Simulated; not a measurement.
# Sr4Ni4O8, PBE +U: a self-consistent calculation at fixed positions

Program: an electronic-structure code (development build), plane waves with its own PAW datasets. The cell matches entry 2002309 of the Crystallography Open Database, at 0.976 times its volume per atom.

## Input

Lengths are in Å, energies in eV and positions fractional. Keys for the starting density, mixing and convergence are left out.

```yaml
crystal:
  lattice:
    - [3.55166506, 0.0, 0.0]
    - [1.77583253, -8.11398264, -3.88292899]
    - [1.77583253, 8.11398264, -3.88292899]
  atoms:
    - { symbol: Sr, position: [0.125, 0.544, 0.206] }
    - { symbol: Sr, position: [0.625, 0.044, 0.706] }
    - { symbol: Sr, position: [0.375, 0.956, 0.294] }
    - { symbol: Sr, position: [0.875, 0.456, 0.794] }
    - { symbol: Ni, position: [0.125, 0.814, 0.936] }
    - { symbol: Ni, position: [0.625, 0.314, 0.436] }
    - { symbol: Ni, position: [0.375, 0.686, 0.564] }
    - { symbol: Ni, position: [0.875, 0.186, 0.064] }
    - { symbol: O, position: [0.125, 0.93, 0.82] }
    - { symbol: O, position: [0.625, 0.43, 0.32] }
    - { symbol: O, position: [0.375, 0.57, 0.68] }
    - { symbol: O, position: [0.875, 0.07, 0.18] }
    - { symbol: O, position: [0.125, 0.694, 0.056] }
    - { symbol: O, position: [0.625, 0.194, 0.556] }
    - { symbol: O, position: [0.375, 0.806, 0.444] }
    - { symbol: O, position: [0.875, 0.306, 0.944] }
kpoints:
  mp_grid: { grid: [6, 3, 3], shift: [0.0, 0.0, 0.0] }
magnetization:
  spin_polarized: true
scf:
  occupations: { method: fermi_dirac }
hamiltonian:
  pseudopotentials: { kind: paw }
  xc: pbe
  hubbard:
    projectors: all-electron-ortho-atomic
    sites: [{ species: Ni, l: d, u_eff: 1.05 }]
basis:
  ecutwfc: 420
```

## Result

- Free energy: -42082.2033 eV per cell, -2630.1377 eV per atom (its zero depends on the PAW datasets)
- Energy extrapolated to zero smearing: -42082.1662 eV per cell
- Valence electrons: 160
- k-points at the start of the run: 28 (the crystal's symmetry wasn't imposed)
- Spin: collinear, with every site's spin moment under 0.01 μB

Electrons near each atom are the smooth valence density's integral over a sphere (radii in Å: Sr 1.40, Ni 1.38, O 0.95). The spheres may overlap, only waves up to 11 Å⁻¹ are summed, and the values aren't ionic charges.

| Atom | Electrons |
|---|---|
| Sr 1 | 8.15 |
| Sr 2 | 8.15 |
| Sr 3 | 8.15 |
| Sr 4 | 8.15 |
| Ni 5 | 18.14 |
| Ni 6 | 18.14 |
| Ni 7 | 18.14 |
| Ni 8 | 18.14 |
| O 9 | 5.68 |
| O 10 | 5.68 |
| O 11 | 5.68 |
| O 12 | 5.68 |
| O 13 | 5.65 |
| O 14 | 5.65 |
| O 15 | 5.65 |
| O 16 | 5.65 |

Long-wave Fourier components of the smooth valence density, as its integral over the cell times exp(-iG·r), in electrons:

| h k l | d, Å | Re | Im |
|---|---|---|---|
| 0 1 -1 | 8.114 | 33.9 | 0.00 |
| 0 2 -2 | 4.057 | -8.55 | 0.00 |
| 0 0 2 | 3.502 | 24.0 | 0.00 |
| 0 2 0 | 3.502 | -24.0 | 0.00 |
| 1 0 1 | 3.470 | 68.9 | 0.00 |
| 1 1 0 | 3.470 | 68.9 | 0.00 |
| 1 2 -1 | 2.969 | 31.9 | 0.00 |
| 1 -1 2 | 2.969 | 31.9 | 0.00 |
| 0 1 -3 | 2.805 | 33.7 | 0.00 |
| 0 3 -1 | 2.805 | -33.7 | 0.00 |
| 0 3 -3 | 2.705 | -11.5 | 0.00 |
| 1 0 -1 | 2.587 | 41.4 | 0.00 |
| 1 1 2 | 2.587 | 41.4 | 0.00 |
| 1 2 1 | 2.587 | -41.4 | 0.00 |

This state isn't known to be the ground state.
